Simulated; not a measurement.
# LuSi2Ru2, PBEsol with spin-orbit coupling: a self-consistent calculation at fixed positions

Program: an electronic-structure code (development build), plane waves with its own PAW datasets. The cell matches entry 1538190 of the Crystallography Open Database, at 0.998 times its volume per atom.

## Input

Lengths are in Å, energies in eV and positions fractional. Keys for the starting density, mixing and convergence are left out.

```yaml
crystal:
  lattice:
    - [-2.06676033, 2.06676033, 4.70596884]
    - [2.06676033, -2.06676033, 4.70596884]
    - [2.06676033, 2.06676033, -4.70596884]
  atoms:
    - { symbol: Lu, position: [0.0, 0.0, 0.0] }
    - { symbol: Si, position: [0.378, 0.378, 0.0] }
    - { symbol: Si, position: [0.622, 0.622, 0.0] }
    - { symbol: Ru, position: [0.75, 0.25, 0.5], spin: 2, spin_axis: [0.37308, 0.37308, -0.84949] }
    - { symbol: Ru, position: [0.25, 0.75, 0.5], spin: 2, spin_axis: [0.37308, 0.37308, -0.84949] }
kpoints:
  mp_grid: { grid: [5, 5, 6], shift: [0.0, 0.0, 0.0] }
magnetization:
  noncollinear: true
  spin_orbit: true
scf:
  occupations: { method: fermi_dirac }
hamiltonian:
  pseudopotentials: { kind: paw_fr }
  xc: pbesol
basis:
  ecutwfc: 420
```

## Result

- Free energy: -27511.6862 eV per cell, -5502.3372 eV per atom (its zero depends on the PAW datasets)
- Energy extrapolated to zero smearing: -27511.6445 eV per cell
- Valence electrons: 65
- k-points at the start of the run: 48
- Spin: spinor wavefunctions, with every site's spin moment under 0.01 μB

Electrons near each atom are the smooth valence density's integral over a sphere (radii in Å: Lu 1.40, Si 1.40, Ru 1.40). The spheres may overlap, only waves up to 11 Å⁻¹ are summed, and the values aren't ionic charges.

| Atom | Electrons |
|---|---|
| Lu 1 | 22.83 |
| Si 2 | 4.06 |
| Si 3 | 4.06 |
| Ru 4 | 15.47 |
| Ru 5 | 15.47 |

Long-wave Fourier components of the smooth valence density, as its integral over the cell times exp(-iG·r), in electrons:

| h k l | d, Å | Re | Im |
|---|---|---|---|
| 1 1 -1 | 4.706 | -4.77 | 0.00 |
| 0 1 0 | 3.785 | 16.7 | 0.00 |
| 0 1 -1 | 3.785 | 16.7 | 0.00 |
| 1 0 0 | 3.785 | 16.7 | 0.00 |
| 1 0 -1 | 3.785 | 16.7 | 0.00 |
| 0 0 1 | 2.923 | 0.03 | 0.00 |
| 1 -1 0 | 2.923 | 0.04 | 0.00 |
| 1 2 -2 | 2.499 | 15.9 | 0.00 |
| 1 2 -1 | 2.499 | 15.9 | 0.00 |
| 2 1 -2 | 2.499 | 15.9 | 0.00 |
| 2 1 -1 | 2.499 | 15.9 | 0.00 |
| 0 2 -1 | 2.483 | 30.9 | 0.00 |
| 1 1 0 | 2.483 | 30.9 | 0.00 |
| 1 1 -2 | 2.483 | 30.9 | 0.00 |

This state isn't known to be the ground state.
